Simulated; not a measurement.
# Ge4Au4Y4, PBE: a self-consistent calculation at fixed positions

Program: an electronic-structure code (development build), plane waves with its own PAW datasets. The cell is disordered. It was generated, and needn't be a real material.

## Input

Lengths are in Å, energies in eV and positions fractional. Keys for the starting density, mixing and convergence are left out.

```yaml
crystal:
  lattice:
    - [6.703224, 0.02749, 0.23384]
    - [-0.334519, 5.735081, 0.839156]
    - [-0.156797, -0.109174, 6.565626]
  atoms:
    - { symbol: Ge, position: [0.142171, 0.740629, 0.933062] }
    - { symbol: Ge, position: [0.476168, 0.886604, 0.826876] }
    - { symbol: Ge, position: [0.701936, 0.154563, 0.995513] }
    - { symbol: Ge, position: [0.945248, 0.351089, 0.366841] }
    - { symbol: Au, position: [0.342944, 0.383422, 0.076977] }
    - { symbol: Au, position: [0.022417, 0.026461, 0.158602] }
    - { symbol: Au, position: [0.176621, 0.16535, 0.794168] }
    - { symbol: Au, position: [0.150968, 0.581646, 0.594786] }
    - { symbol: "Y", position: [0.830693, 0.908982, 0.583891] }
    - { symbol: "Y", position: [0.558777, 0.424056, 0.640836] }
    - { symbol: "Y", position: [0.387097, 0.991668, 0.40061] }
    - { symbol: "Y", position: [0.687431, 0.680552, 0.170006] }
kpoints:
  mp_grid: { grid: [3, 3, 3], shift: [0.0, 0.0, 0.0] }
magnetization:
  spin_polarized: false
scf:
  occupations: { method: fermi_dirac }
  lower_state_search: "off"
hamiltonian:
  pseudopotentials: { kind: paw }
  xc: pbe
basis:
  ecutwfc: 420
```

## Result

- Free energy: -85173.9810 eV per cell, -7097.8317 eV per atom (its zero depends on the PAW datasets)
- Energy extrapolated to zero smearing: -85173.8577 eV per cell
- Valence electrons: 176
- k-points at the start of the run: 14
- Spin: not polarised

Electrons near each atom are the smooth valence density's integral over a sphere (radii in Å: Ge 1.40, Au 1.40, Y 1.40). The spheres may overlap, only waves up to 11 Å⁻¹ are summed, and the values aren't ionic charges.

| Atom | Electrons |
|---|---|
| Ge 1 | 13.21 |
| Ge 2 | 13.25 |
| Ge 3 | 13.07 |
| Ge 4 | 13.01 |
| Au 5 | 17.98 |
| Au 6 | 18.17 |
| Au 7 | 18.16 |
| Au 8 | 18.08 |
| Y 9 | 8.99 |
| Y 10 | 8.96 |
| Y 11 | 8.95 |
| Y 12 | 9.00 |

Long-wave Fourier components of the smooth valence density, as the integral over the cell of the density times exp(-iG·r), in electrons:

| h k l | d, Å | Re | Im |
|---|---|---|---|
| 1 0 0 | 6.699 | 14.1 | -27.3 |
| 0 0 1 | 6.512 | 19.9 | 9.37 |
| 0 1 0 | 5.750 | 10.8 | -10.6 |
| 1 0 1 | 4.710 | 8.42 | -17.2 |
| 1 0 -1 | 4.629 | -27.8 | 3.94 |
| 0 1 1 | 4.619 | 7.23 | -5.91 |
| 1 -1 0 | 4.476 | 4.25 | 12.0 |
| 1 1 0 | 4.258 | 3.59 | 7.16 |
| 0 1 -1 | 4.056 | 25.9 | -9.40 |
| 1 -1 -1 | 3.853 | 15.7 | 11.3 |
| 1 1 1 | 3.753 | 7.27 | 1.67 |
| 1 -1 1 | 3.543 | 16.6 | -15.4 |
| 1 1 -1 | 3.401 | 21.8 | 15.8 |
| 2 0 0 | 3.349 | 0.56 | -17.9 |

This state isn't known to be the ground state.
